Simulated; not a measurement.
# Mg2Cu4, a composed functional: a self-consistent calculation at fixed positions

Program: an electronic-structure code (development build), plane waves with its own PAW datasets. The cell matches entry 1524810 of the Crystallography Open Database, at 1.031 times its volume per atom.

## Input

Lengths are in Å, energies in eV and positions fractional. Keys for the starting density, mixing and convergence are left out.

```yaml
crystal:
  lattice:
    - [0.0, 3.54609132, 3.54609132]
    - [3.54609132, 0.0, 3.54609132]
    - [3.54609132, 3.54609132, 0.0]
  atoms:
    - { symbol: Mg, position: [0.375, 0.375, 0.375] }
    - { symbol: Mg, position: [0.625, 0.625, 0.625] }
    - { symbol: Cu, position: [0.0, 0.0, 0.0], spin: 1.0 }
    - { symbol: Cu, position: [0.5, 0.0, 0.0], spin: -1.0 }
    - { symbol: Cu, position: [0.0, 0.0, 0.5], spin: 1.0 }
    - { symbol: Cu, position: [0.0, 0.5, 0.0], spin: -1.0 }
kpoints:
  mp_grid: { grid: [3, 3, 3], shift: [0, 0, 0] }
magnetization:
  spin_polarized: true
scf:
  occupations: { method: fermi_dirac }
hamiltonian:
  pseudopotentials: { kind: paw }
  xc: { preset: r2scan0, exx: 0.328 }
basis:
  ecutwfc: 500
```

## Result

The hybrid ran on the mesh above. Its free energy and density were then corrected to a 5×5×5 mesh, by adding the change that an r2SCAN run showed between the two meshes.

- Free energy: -30366.1813 eV per cell, -5061.0302 eV per atom (its zero depends on the PAW datasets)
- Valence electrons: 96
- k-points at the start of the run: 8
- Spin: collinear
- Total spin moment of the cell: about -0.4 μB

Electrons near each atom are the smooth valence density's integral over a sphere (radii in Å: Mg 1.40, Cu 1.40). The spheres may overlap, only waves up to 11 Å⁻¹ are summed, and the values aren't ionic charges. The spin moments are the program's own, from other spheres that don't overlap.

| Atom | Electrons | Spin moment, μB |
|---|---|---|
| Mg 1 | 8.77 | -0.04 |
| Mg 2 | 8.77 | -0.04 |
| Cu 3 | 18.66 | -0.03 |
| Cu 4 | 18.66 | -0.03 |
| Cu 5 | 18.66 | -0.03 |
| Cu 6 | 18.66 | -0.03 |

Long-wave Fourier components of the smooth valence density, as its integral over the cell times exp(-iG·r), in electrons:

| h k l | d, Å | Re | Im |
|---|---|---|---|
| 0 0 1 | 4.095 | 21.4 | 0.00 |
| 0 1 0 | 4.095 | 21.4 | 0.00 |
| 1 0 0 | 4.095 | 21.4 | 0.00 |
| 1 1 1 | 4.095 | -21.4 | 0.00 |
| 0 1 -1 | 2.507 | 13.0 | 0.00 |
| 1 0 -1 | 2.507 | 13.0 | 0.00 |
| 1 1 2 | 2.507 | -13.0 | 0.00 |
| 1 2 1 | 2.507 | -13.0 | 0.00 |
| 1 -1 0 | 2.507 | 13.0 | 0.00 |
| 2 1 1 | 2.507 | -13.0 | 0.00 |
| 0 1 2 | 2.138 | 32.5 | 0.00 |
| 0 2 1 | 2.138 | 32.6 | 0.00 |
| 1 0 2 | 2.138 | 32.5 | 0.00 |
| 1 1 -1 | 2.138 | -32.6 | 0.00 |

This state isn't known to be the ground state.
